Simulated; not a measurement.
# I6Cs2Pt, a composed functional: a self-consistent calculation at fixed positions

Program: an electronic-structure code (development build), plane waves with its own PAW datasets. The cell is disordered. It was generated, and needn't be a real material.

## Input

Lengths are in Å, energies in eV and positions fractional. Keys for the starting density, mixing and convergence are left out.

```yaml
crystal:
  lattice:
    - [7.05941, -0.331135, 0.709997]
    - [1.003804, 6.583526, -0.186307]
    - [0.657912, 0.345568, 8.017064]
  atoms:
    - { symbol: I, position: [0.165021, 0.851273, 0.203519] }
    - { symbol: I, position: [0.222573, 0.119257, 0.495269] }
    - { symbol: I, position: [0.64666, 0.909793, 0.152113] }
    - { symbol: I, position: [0.209143, 0.119126, 0.880298] }
    - { symbol: I, position: [0.433863, 0.685659, 0.463628] }
    - { symbol: I, position: [0.122303, 0.585193, 0.771266] }
    - { symbol: Cs, position: [0.724145, 0.224732, 0.756592] }
    - { symbol: Cs, position: [0.88709, 0.397512, 0.231654] }
    - { symbol: Pt, position: [0.496625, 0.745632, 0.832695] }
kpoints:
  mp_grid: { grid: [3, 3, 3], shift: [0.5, 0.0, 0.0] }
magnetization:
  spin_polarized: false
scf:
  occupations: { method: fermi_dirac }
  lower_state_search: "off"
hamiltonian:
  pseudopotentials: { kind: paw }
  xc: { exchange: rpbe, correlation: pbe }
basis:
  ecutwfc: 420
```

## Result

- Free energy: -69029.7610 eV per cell, -7669.9734 eV per atom (its zero depends on the PAW datasets)
- Energy extrapolated to zero smearing: -69029.6416 eV per cell
- Valence electrons: 138
- k-points at the start of the run: 14
- Spin: not polarised

Electrons near each atom are the smooth valence density's integral over a sphere (radii in Å: I 1.40, Cs 1.40, Pt 1.40). The spheres may overlap, only waves up to 11 Å⁻¹ are summed, and the values aren't ionic charges.

| Atom | Electrons |
|---|---|
| I 1 | 15.06 |
| I 2 | 15.08 |
| I 3 | 15.07 |
| I 4 | 15.02 |
| I 5 | 15.03 |
| I 6 | 15.04 |
| Cs 7 | 6.70 |
| Cs 8 | 6.71 |
| Pt 9 | 16.62 |

Long-wave Fourier components of the smooth valence density, as the integral over the cell of the density times exp(-iG·r), in electrons:

| h k l | d, Å | Re | Im |
|---|---|---|---|
| 0 0 1 | 7.921 | 5.64 | 8.97 |
| 1 0 0 | 6.955 | -10.0 | -36.2 |
| 0 1 0 | 6.628 | 20.0 | 26.5 |
| 1 0 1 | 5.756 | 17.7 | 8.60 |
| 0 1 1 | 5.106 | 17.6 | -10.8 |
| 0 1 -1 | 5.061 | 1.40 | 21.7 |
| 1 1 0 | 5.051 | -2.01 | -35.1 |
| 1 0 -1 | 4.820 | -8.71 | 14.3 |
| 1 -1 0 | 4.580 | -7.94 | 16.3 |
| 1 1 1 | 4.547 | -9.15 | 2.46 |
| 1 -1 1 | 4.169 | -15.4 | 1.90 |
| 1 1 -1 | 4.019 | -10.9 | 12.8 |
| 0 0 2 | 3.961 | -18.0 | 14.1 |
| 1 -1 -1 | 3.788 | 1.98 | 1.12 |

This state isn't known to be the ground state.
